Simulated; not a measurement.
# LaNi, a composed functional: a self-consistent calculation at fixed positions

Program: an electronic-structure code (development build), plane waves with its own PAW datasets. The cell is a known structure type with other elements put in, at an estimated volume. It was generated, and needn't be a real material.

## Input

Lengths are in Å, energies in eV and positions fractional. Keys for the starting density, mixing and convergence are left out.

```yaml
crystal:
  lattice:
    - [3.531427, 0.0, 0.0]
    - [0.0, 3.531427, 0.0]
    - [0.0, 0.0, 3.545115]
  atoms:
    - { symbol: La, position: [0.5, 0.5, 0.5] }
    - { symbol: Ni, position: [0.0, 0.0, 0.0] }
kpoints:
  mp_grid: { grid: [5, 5, 5], shift: [0.5, 0.5, 0.0] }
magnetization:
  spin_polarized: false
scf:
  occupations: { method: cold, width: 0.0202 }
  lower_state_search: "off"
hamiltonian:
  pseudopotentials: { kind: paw }
  xc: { exchange: rpw86, correlation: pbe }
basis:
  ecutwfc: 420
```

## Result

- Free energy: -12174.5103 eV per cell, -6087.2551 eV per atom (its zero depends on the PAW datasets)
- Energy extrapolated to zero smearing: -12174.5104 eV per cell
- Valence electrons: 29
- k-points at the start of the run: 18
- Spin: not polarised

Electrons near each atom are the smooth valence density's integral over a sphere (radii in Å: La 1.40, Ni 1.38). The spheres may overlap, only waves up to 11 Å⁻¹ are summed, and the values aren't ionic charges.

| Atom | Electrons |
|---|---|
| La 1 | 8.37 |
| Ni 2 | 17.54 |

Long-wave Fourier components of the smooth valence density, as the integral over the cell of the density times exp(-iG·r), in electrons:

| h k l | d, Å | Re | Im |
|---|---|---|---|
| 0 0 1 | 3.545 | 9.55 | 0.00 |
| 0 1 0 | 3.531 | 9.56 | 0.00 |
| 1 0 0 | 3.531 | 9.56 | 0.00 |
| 0 1 1 | 2.502 | 15.1 | 0.00 |
| 0 1 -1 | 2.502 | 15.1 | 0.00 |
| 1 0 1 | 2.502 | 15.1 | 0.00 |
| 1 0 -1 | 2.502 | 15.1 | 0.00 |
| 1 1 0 | 2.497 | 15.1 | 0.00 |
| 1 -1 0 | 2.497 | 15.1 | 0.00 |
| 1 1 1 | 2.042 | 8.99 | 0.00 |
| 1 1 -1 | 2.042 | 8.99 | 0.00 |
| 1 -1 1 | 2.042 | 8.99 | 0.00 |
| 1 -1 -1 | 2.042 | 8.99 | 0.00 |
| 0 0 2 | 1.773 | 10.1 | 0.00 |

This state isn't known to be the ground state. Spin polarisation was switched off, and a magnetic state may lie much lower.
